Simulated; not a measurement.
# F8K4Cu2, a composed functional: a self-consistent calculation at fixed positions

Program: an electronic-structure code (development build), plane waves with its own PAW datasets. The cell is a slab in vacuum. It was generated, and needn't be a real material.

## Input

Lengths are in Å, energies in eV and positions fractional. Keys for the starting density, mixing and convergence are left out.

```yaml
crystal:
  lattice:
    - [3.880535, 0.0, 0.0]
    - [-2.032394, -6.77037, 0.0]
    - [0.0, 0.0, 23.80544167]
  atoms:
    - { symbol: F, position: [0.016969, 0.045106, 0.37952943] }
    - { symbol: F, position: [0.087296, 0.213118, 0.53912617] }
    - { symbol: F, position: [0.533227, 0.121149, 0.45861132] }
    - { symbol: F, position: [0.593864, 0.299653, 0.61867866] }
    - { symbol: K, position: [0.647669, 0.299809, 0.35706122] }
    - { symbol: K, position: [0.708059, 0.471003, 0.51579088] }
    - { symbol: K, position: [0.366382, 0.786319, 0.40288589] }
    - { symbol: K, position: [0.423657, 0.951536, 0.56285411] }
    - { symbol: Cu, position: [0.047296, 0.121426, 0.45899242] }
    - { symbol: Cu, position: [0.097879, 0.310563, 0.61740065] }
    - { symbol: F, position: [0.894155, 0.848943, 0.48550542] }
    - { symbol: F, position: [0.960825, 0.013866, 0.64293878] }
    - { symbol: F, position: [0.165846, 0.39907, 0.43098968] }
    - { symbol: F, position: [0.242842, 0.575497, 0.59354664] }
kpoints:
  mp_grid: { grid: [5, 3, 1], shift: [0.5, 0.0, 0.0] }
magnetization:
  spin_polarized: false
scf:
  occupations: { method: fermi_dirac }
  lower_state_search: "off"
hamiltonian:
  pseudopotentials: { kind: paw }
  xc: { exchange: r2scan, correlation: pbe }
efield:
  axis: 3
  dipole_correction: true
basis:
  ecutwfc: 500
```

## Result

- Free energy: -25917.7366 eV per cell, -1851.2669 eV per atom (its zero depends on the PAW datasets)
- Energy extrapolated to zero smearing: -25917.6245 eV per cell
- Valence electrons: 130
- k-points at the start of the run: 8
- Spin: not polarised

Electrons near each atom are the smooth valence density's integral over a sphere (radii in Å: F 0.96, K 1.40, Cu 1.40). The spheres may overlap, only waves up to 11 Å⁻¹ are summed, and the values aren't ionic charges.

| Atom | Electrons |
|---|---|
| F 1 | 6.77 |
| F 2 | 6.78 |
| F 3 | 6.80 |
| F 4 | 6.74 |
| K 5 | 7.84 |
| K 6 | 7.86 |
| K 7 | 7.86 |
| K 8 | 7.86 |
| Cu 9 | 19.21 |
| Cu 10 | 18.81 |
| F 11 | 6.76 |
| F 12 | 6.65 |
| F 13 | 6.76 |
| F 14 | 6.73 |

Long-wave Fourier components of the smooth valence density, as its integral over the cell times exp(-iG·r), in electrons:

| h k l | d, Å | Re | Im |
|---|---|---|---|
| 0 0 1 | 23.805 | -109 | 5.95 |
| 0 0 2 | 11.903 | 58.9 | -7.29 |
| 0 0 3 | 7.935 | -5.90 | 1.41 |
| 0 1 0 | 6.770 | 15.8 | -43.1 |
| 0 1 1 | 6.512 | -7.84 | 26.8 |
| 0 1 -1 | 6.512 | -21.1 | 42.1 |
| 0 0 4 | 5.951 | -25.4 | 10.2 |
| 0 1 2 | 5.885 | 1.99 | 0.11 |
| 0 1 -2 | 5.885 | 20.9 | -28.1 |
| 0 1 3 | 5.150 | -2.92 | -23.6 |
| 0 1 -3 | 5.150 | -14.9 | 11.7 |
| 0 0 5 | 4.761 | 26.9 | -22.2 |
| 0 1 4 | 4.470 | 11.7 | 31.0 |
| 0 1 -4 | 4.470 | 4.67 | -1.45 |

This state isn't known to be the ground state.
